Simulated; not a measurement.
# Y4F4S4, a composed functional: a self-consistent calculation at fixed positions

Program: an electronic-structure code (development build), plane waves with its own PAW datasets. The cell is strained, with displaced atoms. It was generated, and needn't be a real material.

## Input

Lengths are in Å, energies in eV and positions fractional. Keys for the starting density, mixing and convergence are left out.

```yaml
crystal:
  lattice:
    - [3.952761, -0.001113, 0.015581]
    - [-1.977344, 3.436263, -2.9e-05]
    - [0.064029, 0.03683, 16.151766]
  atoms:
    - { symbol: "Y", position: [0.068112, 0.048001, 0.988653] }
    - { symbol: "Y", position: [0.038068, 0.010827, 0.497861] }
    - { symbol: F, position: [0.028407, 0.979554, 0.254222] }
    - { symbol: F, position: [0.024684, 0.047533, 0.75519] }
    - { symbol: "Y", position: [0.329678, 0.730782, 0.244891] }
    - { symbol: "Y", position: [0.649573, 0.313337, 0.752892] }
    - { symbol: F, position: [0.412307, 0.693117, 0.756115] }
    - { symbol: F, position: [0.644895, 0.320814, 0.241747] }
    - { symbol: S, position: [0.330605, 0.677094, 0.083549] }
    - { symbol: S, position: [0.734084, 0.389087, 0.588235] }
    - { symbol: S, position: [0.365216, 0.657884, 0.411585] }
    - { symbol: S, position: [0.662122, 0.34844, 0.904215] }
kpoints:
  mp_grid: { grid: [5, 5, 2], shift: [0.0, 0.5, 0.0] }
magnetization:
  spin_polarized: false
scf:
  occupations: { method: fermi_dirac }
  lower_state_search: "off"
hamiltonian:
  pseudopotentials: { kind: paw }
  xc:
    exchange: { pbe: { weight: 1.0, kappa: 0.857, mu: 0.2593 } }
    correlation: lyp
basis:
  ecutwfc: 420
```

## Result

- Free energy: -22411.0282 eV per cell, -1867.5857 eV per atom (its zero depends on the PAW datasets)
- Energy extrapolated to zero smearing: -22411.0282 eV per cell
- Valence electrons: 96
- k-points at the start of the run: 26
- Spin: not polarised

Electrons near each atom are the smooth valence density's integral over a sphere (radii in Å: Y 1.40, F 0.96, S 1.32). The spheres may overlap, only waves up to 11 Å⁻¹ are summed, and the values aren't ionic charges.

| Atom | Electrons |
|---|---|
| Y 1 | 8.95 |
| Y 2 | 8.91 |
| F 3 | 6.85 |
| F 4 | 6.81 |
| Y 5 | 9.30 |
| Y 6 | 9.12 |
| F 7 | 6.81 |
| F 8 | 6.81 |
| S 9 | 5.51 |
| S 10 | 5.53 |
| S 11 | 5.54 |
| S 12 | 5.66 |

Long-wave Fourier components of the smooth valence density, as its integral over the cell times exp(-iG·r), in electrons:

| h k l | d, Å | Re | Im |
|---|---|---|---|
| 0 0 1 | 16.151 | 1.09 | 1.00 |
| 0 0 2 | 8.076 | -17.7 | 2.30 |
| 0 0 3 | 5.384 | -3.53 | 1.18 |
| 0 0 4 | 4.038 | 41.8 | 0.74 |
| 0 1 0 | 3.436 | 7.65 | -1.64 |
| 1 -1 0 | 3.427 | 5.51 | -3.75 |
| 1 0 0 | 3.425 | 1.83 | -3.98 |
| 0 1 1 | 3.364 | 9.06 | -3.35 |
| 0 1 -1 | 3.357 | -8.35 | 0.08 |
| 1 0 1 | 3.357 | -9.82 | -2.81 |
| 1 -1 1 | 3.356 | 0.42 | 3.26 |
| 1 -1 -1 | 3.349 | -1.77 | -3.78 |
| 1 0 -1 | 3.345 | 6.64 | -0.92 |
| 0 0 5 | 3.230 | 3.87 | 0.60 |

This state isn't known to be the ground state.
